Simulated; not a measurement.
# LuTl3, a composed functional: a self-consistent calculation at fixed positions

Program: an electronic-structure code (development build), plane waves with its own PAW datasets. The cell is strained, with displaced atoms. It was generated, and needn't be a real material.

## Input

Lengths are in Å, energies in eV and positions fractional. Keys for the starting density, mixing and convergence are left out.

```yaml
crystal:
  lattice:
    - [4.607484, -0.011082, 0.032175]
    - [-0.011082, 4.493457, 0.009651]
    - [0.032175, 0.009651, 4.685881]
  atoms:
    - { symbol: Lu, position: [0.033574, 0.005273, 0.940315] }
    - { symbol: Tl, position: [0.006689, 0.453586, 0.504007] }
    - { symbol: Tl, position: [0.514086, 0.088316, 0.481516] }
    - { symbol: Tl, position: [0.43934, 0.561545, 0.987966] }
kpoints:
  mp_grid: { grid: [2, 3, 2], shift: [0, 0, 0] }
magnetization:
  spin_polarized: false
scf:
  occupations: { method: fermi_dirac }
hamiltonian:
  pseudopotentials: { kind: paw }
  xc: { exchange: pbe, correlation: pbe, exx: { coeff: 0.163 } }
basis:
  ecutwfc: 420
```

## Result

The hybrid ran on the mesh above. Its free energy and density were then corrected to a 4×4×4 mesh, by adding the change that a PBE run showed between the two meshes.

- Free energy: -49063.5126 eV per cell, -12265.8781 eV per atom (its zero depends on the PAW datasets)
- Valence electrons: 64
- k-points at the start of the run: 8
- Spin: not polarised

Electrons near each atom are the smooth valence density's integral over a sphere (radii in Å: Lu 1.40, Tl 1.40). The spheres may overlap, only waves up to 11 Å⁻¹ are summed, and the values aren't ionic charges.

| Atom | Electrons |
|---|---|
| Lu 1 | 22.89 |
| Tl 2 | 11.49 |
| Tl 3 | 11.44 |
| Tl 4 | 11.45 |

Long-wave Fourier components of the smooth valence density, as its integral over the cell times exp(-iG·r), in electrons:

| h k l | d, Å | Re | Im |
|---|---|---|---|
| 0 0 1 | 4.686 | 9.65 | 7.51 |
| 1 0 0 | 4.607 | 11.3 | -7.52 |
| 0 1 0 | 4.493 | 10.7 | -4.83 |
| 1 0 1 | 3.308 | 10.9 | 0.28 |
| 1 0 -1 | 3.263 | 7.50 | -13.6 |
| 0 1 1 | 3.250 | 10.1 | 13.5 |
| 0 1 -1 | 3.236 | 10.9 | 3.19 |
| 1 -1 0 | 3.225 | 9.13 | 1.08 |
| 1 1 0 | 3.209 | 11.5 | -1.76 |
| 1 -1 1 | 2.665 | 30.1 | 8.79 |
| 1 1 1 | 2.663 | 32.7 | 0.81 |
| 1 -1 -1 | 2.648 | 29.2 | -4.28 |
| 1 1 -1 | 2.632 | 28.6 | -12.1 |
| 0 0 2 | 2.343 | 25.3 | 11.5 |

This state isn't known to be the ground state.
